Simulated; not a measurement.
# Se, PBE: a self-consistent calculation at fixed positions

Program: an electronic-structure code (development build), plane waves with its own PAW datasets. The system is an isolated atom, molecule or cluster in a periodic box.

## Input

Lengths are in Å, energies in eV and positions fractional. Keys for the starting density, mixing and convergence are left out.

```yaml
crystal:
  lattice:
    - [6.906138, 0.0, 0.0]
    - [0.0, 6.87063, 0.0]
    - [0.0, 0.0, 6.45977]
  atoms:
    - { symbol: Se, position: [0.733726, 0.484097, 0.531598] }
kpoints:
  mp_grid: { grid: [1, 1, 1], shift: [0.0, 0.0, 0.0] }
magnetization:
  spin_polarized: false
scf:
  occupations: { method: fermi_dirac }
  lower_state_search: "off"
hamiltonian:
  pseudopotentials: { kind: paw }
  xc: pbe
basis:
  ecutwfc: 420
```

## Result

- Free energy: -5465.9048 eV per cell, -5465.9048 eV per atom (its zero depends on the PAW datasets)
- Energy extrapolated to zero smearing: -5465.7138 eV per cell
- Valence electrons: 16
- k-points at the start of the run: 1
- Spin: not polarised

Electrons near each atom are the smooth valence density's integral over a sphere (radii in Å: Se 1.40). The spheres may overlap, only waves up to 11 Å⁻¹ are summed, and the values aren't ionic charges.

| Atom | Electrons |
|---|---|
| Se 1 | 14.46 |

Long-wave Fourier components of the smooth valence density, as its integral over the cell times exp(-iG·r), in electrons:

| h k l | d, Å | Re | Im |
|---|---|---|---|
| 1 0 0 | 6.906 | -1.49 | 14.5 |
| 0 1 0 | 6.871 | -14.5 | -1.46 |
| 0 0 1 | 6.460 | -14.2 | 2.85 |
| 1 1 0 | 4.871 | 2.71 | -13.2 |
| 1 -1 0 | 4.871 | 0.03 | -13.5 |
| 1 0 1 | 4.718 | -1.28 | -13.3 |
| 1 0 -1 | 4.718 | 3.95 | -12.8 |
| 0 1 1 | 4.706 | 13.3 | -1.31 |
| 0 1 -1 | 4.706 | 12.8 | 3.92 |
| 1 1 1 | 3.889 | -0.05 | 12.4 |
| 1 1 -1 | 3.889 | -4.83 | 11.4 |
| 1 -1 1 | 3.889 | 2.42 | 12.2 |
| 1 -1 -1 | 3.889 | -2.47 | 12.1 |
| 2 0 0 | 3.453 | -11.4 | -2.37 |

This state isn't known to be the ground state.
